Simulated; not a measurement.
# Cs2Co2Cl6, PBE: a self-consistent calculation at fixed positions

Program: an electronic-structure code (development build), plane waves with its own PAW datasets. The cell is strained, with displaced atoms. It was generated, and needn't be a real material.

## Input

Lengths are in Å, energies in eV and positions fractional. Keys for the starting density, mixing and convergence are left out.

```yaml
crystal:
  lattice:
    - [7.26404, -0.018912, -0.005597]
    - [-3.648399, 6.261583, -0.006227]
    - [-0.004688, -0.008728, 6.06929]
  atoms:
    - { symbol: Cs, position: [0.312441, 0.665578, 0.784041] }
    - { symbol: Cs, position: [0.64776, 0.288585, 0.258745] }
    - { symbol: Co, position: [0.032042, 0.037994, 0.003027] }
    - { symbol: Co, position: [0.008086, 0.028337, 0.501195] }
    - { symbol: Cl, position: [0.134832, 0.833673, 0.263625] }
    - { symbol: Cl, position: [0.327893, 0.155505, 0.743684] }
    - { symbol: Cl, position: [0.168649, 0.333894, 0.26869] }
    - { symbol: Cl, position: [0.864306, 0.14906, 0.743262] }
    - { symbol: Cl, position: [0.680544, 0.857311, 0.247203] }
    - { symbol: Cl, position: [0.849402, 0.695689, 0.777634] }
kpoints:
  mp_grid: { grid: [3, 3, 3], shift: [0.0, 0.0, 0.5] }
magnetization:
  spin_polarized: false
scf:
  occupations: { method: cold, width: 0.1252 }
  lower_state_search: "off"
hamiltonian:
  pseudopotentials: { kind: paw }
  xc: pbe
basis:
  ecutwfc: 420
```

## Result

- Free energy: -28080.5504 eV per cell, -2808.0550 eV per atom (its zero depends on the PAW datasets)
- Energy extrapolated to zero smearing: -28080.5260 eV per cell
- Valence electrons: 94
- k-points at the start of the run: 14
- Spin: not polarised

Electrons near each atom are the smooth valence density's integral over a sphere (radii in Å: Cs 1.40, Co 1.39, Cl 1.28). The spheres may overlap, only waves up to 11 Å⁻¹ are summed, and the values aren't ionic charges.

| Atom | Electrons |
|---|---|
| Cs 1 | 6.68 |
| Cs 2 | 6.69 |
| Co 3 | 16.24 |
| Co 4 | 16.37 |
| Cl 5 | 6.18 |
| Cl 6 | 6.20 |
| Cl 7 | 6.21 |
| Cl 8 | 6.26 |
| Cl 9 | 6.17 |
| Cl 10 | 6.16 |

Long-wave Fourier components of the smooth valence density, as its integral over the cell times exp(-iG·r), in electrons:

| h k l | d, Å | Re | Im |
|---|---|---|---|
| 1 -1 0 | 6.295 | 31.6 | 3.15 |
| 1 0 0 | 6.267 | 33.3 | -4.91 |
| 0 1 0 | 6.252 | 34.2 | -6.52 |
| 0 0 1 | 6.069 | 0.48 | -0.38 |
| 1 -1 1 | 4.370 | -0.20 | 0.01 |
| 1 -1 -1 | 4.369 | 0.13 | -1.99 |
| 1 0 -1 | 4.366 | -2.41 | -2.96 |
| 0 1 -1 | 4.361 | 0.72 | 2.28 |
| 1 0 1 | 4.354 | 1.08 | -0.49 |
| 0 1 1 | 4.348 | -2.84 | 1.21 |
| 2 -1 0 | 3.632 | 27.0 | 0.02 |
| 1 -2 0 | 3.623 | 25.4 | 6.78 |
| 1 1 0 | 3.607 | 24.5 | -4.38 |
| 2 -2 0 | 3.148 | 9.67 | 4.60 |

This state isn't known to be the ground state.
